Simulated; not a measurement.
# In3, r2SCAN: a self-consistent calculation at fixed positions

Program: an electronic-structure code (development build), plane waves with its own PAW datasets. The cell is a crystal's, with a point defect. It was generated, and needn't be a real material.

## Input

Lengths are in Å, energies in eV and positions fractional. Keys for the starting density, mixing and convergence are left out.

```yaml
crystal:
  lattice:
    - [-1.642101, 4.693388, 2.466841]
    - [4.858272, -1.64682, 2.583551]
    - [1.562341, 1.56706, -2.523913]
  atoms:
    - { symbol: In, position: [0.996801, 0.998619, 0.008811] }
    - { symbol: In, position: [0.019708, 0.507542, 0.489585] }
    - { symbol: In, position: [0.515623, 0.005645, 0.505239] }
kpoints:
  mp_grid: { grid: [4, 4, 5], shift: [0.5, 0.0, 0.5] }
magnetization:
  spin_polarized: false
scf:
  occupations: { method: gaussian, width: 0.0167 }
  lower_state_search: "off"
hamiltonian:
  pseudopotentials: { kind: paw }
  xc: r2scan
basis:
  ecutwfc: 500
```

## Result

- Free energy: -16834.8863 eV per cell, -5611.6288 eV per atom (its zero depends on the PAW datasets)
- Energy extrapolated to zero smearing: -16834.8860 eV per cell
- Valence electrons: 39
- k-points at the start of the run: 40
- Spin: not polarised

Electrons near each atom are the smooth valence density's integral over a sphere (radii in Å: In 1.40). The spheres may overlap, only waves up to 11 Å⁻¹ are summed, and the values aren't ionic charges.

| Atom | Electrons |
|---|---|
| In 1 | 11.37 |
| In 2 | 11.31 |
| In 3 | 11.34 |

Long-wave Fourier components of the smooth valence density, as its integral over the cell times exp(-iG·r), in electrons:

| h k l | d, Å | Re | Im |
|---|---|---|---|
| 0 1 0 | 5.461 | 10.8 | 0.22 |
| 1 0 0 | 5.278 | 10.6 | -0.06 |
| 1 -1 0 | 4.538 | -9.85 | 1.49 |
| 1 1 0 | 3.328 | -7.98 | 2.73 |
| 0 0 1 | 3.328 | -8.16 | -0.72 |
| 0 1 -1 | 2.986 | 7.41 | -0.34 |
| 1 0 -1 | 2.959 | 7.55 | 1.48 |
| 1 -2 0 | 2.792 | 6.97 | 0.02 |
| 0 2 0 | 2.731 | 20.7 | -1.02 |
| 2 -1 0 | 2.718 | 6.76 | 0.51 |
| 0 1 1 | 2.717 | 6.77 | 0.27 |
| 1 0 1 | 2.691 | 6.66 | -0.72 |
| 1 -1 -1 | 2.686 | 20.3 | -0.71 |
| 1 -1 1 | 2.681 | 20.3 | -1.02 |

This state isn't known to be the ground state.
